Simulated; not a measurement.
# Hg2Se2O5Li5Bi, PBEsol: a self-consistent calculation at fixed positions

Program: an electronic-structure code (development build), plane waves with its own PAW datasets. The cell is a stack of two films. It was generated, and needn't be a real material.

## Input

Lengths are in Å, energies in eV and positions fractional. Keys for the starting density, mixing and convergence are left out.

```yaml
crystal:
  lattice:
    - [4.169587, 0.001634, -0.079247]
    - [-2.083109, 4.26881, 0.036278]
    - [-0.248646, -0.010182, 13.058944]
  atoms:
    - { symbol: Hg, position: [0.223532, 0.036558, 0.102096] }
    - { symbol: Hg, position: [0.93892, 0.413959, 0.320645] }
    - { symbol: Se, position: [0.976327, 0.450454, 0.145445] }
    - { symbol: Se, position: [0.647832, 0.773578, 0.393178] }
    - { symbol: O, position: [0.73182, 0.439954, 0.640654] }
    - { symbol: O, position: [0.20331, 0.306838, 0.820545] }
    - { symbol: Li, position: [0.641315, 0.181548, 0.859849] }
    - { symbol: Bi, position: [0.265269, 0.495523, 0.682072] }
    - { symbol: Li, position: [0.932677, 0.774628, 0.536026] }
    - { symbol: O, position: [0.402005, 0.659283, 0.527768] }
    - { symbol: Li, position: [0.386182, 0.600457, 0.896939] }
    - { symbol: Li, position: [0.051417, 0.909022, 0.77053] }
    - { symbol: O, position: [0.129585, 0.181496, 0.593788] }
    - { symbol: O, position: [0.519893, 0.808138, 0.768412] }
    - { symbol: Li, position: [0.578421, 0.027981, 0.625094] }
kpoints:
  mp_grid: { grid: [5, 4, 2], shift: [0.5, 0.0, 0.5] }
magnetization:
  spin_polarized: false
scf:
  occupations: { method: methfessel_paxton, width: 0.1373 }
  lower_state_search: "off"
hamiltonian:
  pseudopotentials: { kind: paw }
  xc: pbesol
basis:
  ecutwfc: 420
```

## Result

- Free energy: -54241.1540 eV per cell, -3616.0769 eV per atom (its zero depends on the PAW datasets)
- Energy extrapolated to zero smearing: -54241.1541 eV per cell
- Valence electrons: 132
- k-points at the start of the run: 20
- Spin: not polarised

Electrons near each atom are the smooth valence density's integral over a sphere (radii in Å: Hg 1.40, Se 1.40, O 0.95, Li 1.40, Bi 1.40). The spheres may overlap, only waves up to 11 Å⁻¹ are summed, and the values aren't ionic charges.

| Atom | Electrons |
|---|---|
| Hg 1 | 18.57 |
| Hg 2 | 18.69 |
| Se 3 | 15.19 |
| Se 4 | 15.02 |
| O 5 | 5.70 |
| O 6 | 5.81 |
| Li 7 | 2.83 |
| Bi 8 | 14.30 |
| Li 9 | 3.84 |
| O 10 | 5.63 |
| Li 11 | 4.21 |
| Li 12 | 3.47 |
| O 13 | 5.83 |
| O 14 | 5.89 |
| Li 15 | 4.01 |

Long-wave Fourier components of the smooth valence density, as its integral over the cell times exp(-iG·r), in electrons:

| h k l | d, Å | Re | Im |
|---|---|---|---|
| 0 0 1 | 13.052 | -13.1 | -8.58 |
| 0 0 2 | 6.526 | -17.5 | -18.0 |
| 0 0 3 | 4.351 | 3.83 | -22.8 |
| 0 1 0 | 4.270 | -20.8 | -3.25 |
| 0 1 -1 | 4.060 | 15.5 | -16.6 |
| 0 1 1 | 4.056 | 12.0 | -11.6 |
| 1 0 0 | 3.746 | 14.3 | -11.1 |
| 1 -1 0 | 3.744 | -5.96 | 17.5 |
| 1 0 -1 | 3.635 | -5.32 | 5.48 |
| 1 -1 -1 | 3.631 | 6.70 | -37.4 |
| 0 1 -2 | 3.575 | 31.3 | 12.7 |
| 0 1 2 | 3.570 | 3.84 | 7.00 |
| 1 0 1 | 3.568 | 22.4 | -39.8 |
| 1 -1 1 | 3.567 | -17.7 | -2.10 |

This state isn't known to be the ground state.
